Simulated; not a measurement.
# Ru4Sb4, PBE: a self-consistent calculation at fixed positions

Program: an electronic-structure code (development build), plane waves with its own PAW datasets. The cell is strained, with displaced atoms. It was generated, and needn't be a real material.

## Input

Lengths are in Å, energies in eV and positions fractional. Keys for the starting density, mixing and convergence are left out.

```yaml
crystal:
  lattice:
    - [6.053129, 0.050972, -0.092095]
    - [0.031659, 3.852877, 0.040742]
    - [-0.101657, 0.072406, 6.615563]
  atoms:
    - { symbol: Ru, position: [0.038892, 0.246099, 0.201156] }
    - { symbol: Ru, position: [0.563332, 0.728114, 0.702456] }
    - { symbol: Ru, position: [0.527007, 0.203882, 0.301211] }
    - { symbol: Ru, position: [0.01317, 0.752305, 0.765469] }
    - { symbol: Sb, position: [0.179661, 0.301777, 0.528098] }
    - { symbol: Sb, position: [0.286377, 0.742731, 0.052766] }
    - { symbol: Sb, position: [0.722295, 0.16186, 0.906169] }
    - { symbol: Sb, position: [0.767019, 0.708077, 0.441799] }
kpoints:
  mp_grid: { grid: [3, 5, 3], shift: [0.0, 0.5, 0.0] }
magnetization:
  spin_polarized: false
scf:
  occupations: { method: gaussian, width: 0.0114 }
  lower_state_search: "off"
hamiltonian:
  pseudopotentials: { kind: paw }
  xc: pbe
basis:
  ecutwfc: 420
```

## Result

- Free energy: -49449.2988 eV per cell, -6181.1623 eV per atom (its zero depends on the PAW datasets)
- Energy extrapolated to zero smearing: -49449.2985 eV per cell
- Valence electrons: 124
- k-points at the start of the run: 23
- Spin: not polarised

Electrons near each atom are the smooth valence density's integral over a sphere (radii in Å: Ru 1.40, Sb 1.40). The spheres may overlap, only waves up to 11 Å⁻¹ are summed, and the values aren't ionic charges.

| Atom | Electrons |
|---|---|
| Ru 1 | 15.36 |
| Ru 2 | 15.68 |
| Ru 3 | 15.20 |
| Ru 4 | 15.41 |
| Sb 5 | 13.42 |
| Sb 6 | 13.27 |
| Sb 7 | 13.40 |
| Sb 8 | 13.77 |

Long-wave Fourier components of the smooth valence density, as its integral over the cell times exp(-iG·r), in electrons:

| h k l | d, Å | Re | Im |
|---|---|---|---|
| 0 0 1 | 6.612 | -4.90 | 1.36 |
| 1 0 0 | 6.050 | 2.56 | 4.57 |
| 1 0 -1 | 4.534 | 10.9 | -6.49 |
| 1 0 1 | 4.397 | -6.30 | -3.06 |
| 0 1 0 | 3.852 | 1.15 | 2.15 |
| 0 1 1 | 3.360 | -19.2 | -0.49 |
| 0 0 2 | 3.306 | -8.90 | 2.40 |
| 0 1 -1 | 3.297 | 36.1 | 1.54 |
| 1 1 0 | 3.275 | -7.71 | 2.45 |
| 1 -1 0 | 3.224 | 0.57 | 8.40 |
| 2 0 0 | 3.025 | 3.52 | -20.8 |
| 1 0 -2 | 2.940 | 21.5 | -0.98 |
| 1 -1 -1 | 2.939 | -26.8 | 1.93 |
| 1 1 1 | 2.937 | 25.9 | 7.43 |

This state isn't known to be the ground state.
